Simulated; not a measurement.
# CrCl6Mg, LDA: a self-consistent calculation at fixed positions

Program: an electronic-structure code (development build), plane waves with its own PAW datasets. The cell is a known structure type with other elements put in, then strained and with its atoms displaced. It was generated, and needn't be a real material.

## Input

Lengths are in Å, energies in eV and positions fractional. Keys for the starting density, mixing and convergence are left out.

```yaml
crystal:
  lattice:
    - [6.59641, 0.023728, -0.079499]
    - [-3.277656, 5.654023, 0.046117]
    - [-0.082111, -3.770926, 5.638015]
  atoms:
    - { symbol: Cr, position: [0.997522, 0.001287, 0.002065] }
    - { symbol: Cl, position: [0.250809, 0.898316, 0.767262] }
    - { symbol: Cl, position: [0.854453, 0.107736, 0.765467] }
    - { symbol: Cl, position: [0.658711, 0.516844, 0.756427] }
    - { symbol: Cl, position: [0.766443, 0.091204, 0.231598] }
    - { symbol: Cl, position: [0.125287, 0.879084, 0.225693] }
    - { symbol: Cl, position: [0.345057, 0.49435, 0.24463] }
    - { symbol: Mg, position: [0.504784, 0.001925, 0.503507] }
kpoints:
  mp_grid: { grid: [4, 4, 3], shift: [0.0, 0.5, 0.5] }
magnetization:
  spin_polarized: false
scf:
  occupations: { method: fermi_dirac }
  lower_state_search: "off"
hamiltonian:
  pseudopotentials: { kind: paw }
  xc: lda
basis:
  ecutwfc: 420
```

## Result

- Free energy: -11496.4850 eV per cell, -1437.0606 eV per atom (its zero depends on the PAW datasets)
- Energy extrapolated to zero smearing: -11496.3157 eV per cell
- Valence electrons: 66
- k-points at the start of the run: 24
- Spin: not polarised

Electrons near each atom are the smooth valence density's integral over a sphere (radii in Å: Cr 1.40, Cl 1.28, Mg 1.40). The spheres may overlap, only waves up to 11 Å⁻¹ are summed, and the values aren't ionic charges.

| Atom | Electrons |
|---|---|
| Cr 1 | 13.27 |
| Cl 2 | 6.12 |
| Cl 3 | 6.16 |
| Cl 4 | 6.15 |
| Cl 5 | 6.15 |
| Cl 6 | 6.14 |
| Cl 7 | 6.14 |
| Mg 8 | 8.90 |

Long-wave Fourier components of the smooth valence density, as its integral over the cell times exp(-iG·r), in electrons:

| h k l | d, Å | Re | Im |
|---|---|---|---|
| 0 0 1 | 5.641 | 6.63 | 0.12 |
| 1 -1 0 | 5.423 | 4.40 | 1.11 |
| 1 0 0 | 5.385 | 5.15 | 0.93 |
| 0 1 -1 | 5.369 | 4.91 | 0.05 |
| 1 0 -1 | 4.782 | 26.5 | 1.13 |
| 0 1 0 | 4.713 | 25.5 | 0.82 |
| 1 -1 1 | 4.670 | 25.8 | -1.29 |
| 1 -1 -1 | 3.430 | 11.7 | 0.88 |
| 0 1 -2 | 3.386 | 12.6 | 0.20 |
| 1 0 1 | 3.369 | 12.9 | -1.15 |
| 2 -1 0 | 3.297 | 6.91 | 0.54 |
| 1 1 -1 | 3.288 | 6.75 | 0.67 |
| 1 -2 1 | 3.267 | 6.78 | -0.73 |
| 1 0 -2 | 2.938 | 1.34 | 0.36 |

This state isn't known to be the ground state.
